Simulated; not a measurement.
# Re2Ge2B2, HSE06: a self-consistent calculation at fixed positions

Program: an electronic-structure code (development build), plane waves with its own PAW datasets. The cell is a known structure type with other elements put in, at an estimated volume. It was generated, and needn't be a real material.

## Input

Lengths are in Å, energies in eV and positions fractional. Keys for the starting density, mixing and convergence are left out.

```yaml
crystal:
  lattice:
    - [2.953984, 0.0, 0.0]
    - [0.0, 2.953984, 0.0]
    - [0.0, 0.0, 7.448308]
  atoms:
    - { symbol: Re, position: [0.75, 0.75, 0.73063] }
    - { symbol: Re, position: [0.25, 0.25, 0.26937] }
    - { symbol: Ge, position: [0.25, 0.25, 0.9146] }
    - { symbol: Ge, position: [0.75, 0.75, 0.0854] }
    - { symbol: B, position: [0.75, 0.75, 0.4152] }
    - { symbol: B, position: [0.25, 0.25, 0.5848] }
kpoints:
  mp_grid: { grid: [4, 4, 2], shift: [0, 0, 0] }
magnetization:
  spin_polarized: false
scf:
  occupations: { method: gaussian, width: 0.013 }
hamiltonian:
  pseudopotentials: { kind: paw }
  xc: hse06
basis:
  ecutwfc: 420
```

## Result

The hybrid ran on the mesh above. Its free energy and density were then corrected to a 6×6×3 mesh, by adding the change that a PBE run showed between the two meshes.

- Free energy: -30639.3084 eV per cell, -5106.5514 eV per atom (its zero depends on the PAW datasets)
- Valence electrons: 64
- k-points at the start of the run: 12
- Spin: not polarised

Electrons near each atom are the smooth valence density's integral over a sphere (radii in Å: Re 1.40, Ge 1.40, B 1.15). The spheres may overlap, only waves up to 11 Å⁻¹ are summed, and the values aren't ionic charges.

| Atom | Electrons |
|---|---|
| Re 1 | 14.30 |
| Re 2 | 14.30 |
| Ge 3 | 14.13 |
| Ge 4 | 14.13 |
| B 5 | 2.72 |
| B 6 | 2.72 |

Long-wave Fourier components of the smooth valence density, as its integral over the cell times exp(-iG·r), in electrons:

| h k l | d, Å | Re | Im |
|---|---|---|---|
| 0 0 1 | 7.448 | 14.5 | 0.00 |
| 0 0 2 | 3.724 | -7.41 | 0.00 |
| 0 1 1 | 2.746 | -4.31 | 0.00 |
| 0 1 -1 | 2.746 | 4.31 | 0.00 |
| 1 0 1 | 2.746 | -4.31 | 0.00 |
| 1 0 -1 | 2.746 | 4.31 | 0.00 |
| 0 0 3 | 2.483 | 3.87 | 0.00 |
| 0 1 2 | 2.314 | 15.8 | 0.00 |
| 0 1 -2 | 2.314 | -15.8 | 0.00 |
| 1 0 2 | 2.314 | 15.8 | 0.00 |
| 1 0 -2 | 2.314 | -15.8 | 0.00 |
| 1 1 0 | 2.089 | -26.0 | 0.00 |
| 1 -1 0 | 2.089 | 26.0 | 0.00 |
| 1 1 1 | 2.011 | -10.8 | 0.00 |

This state isn't known to be the ground state.
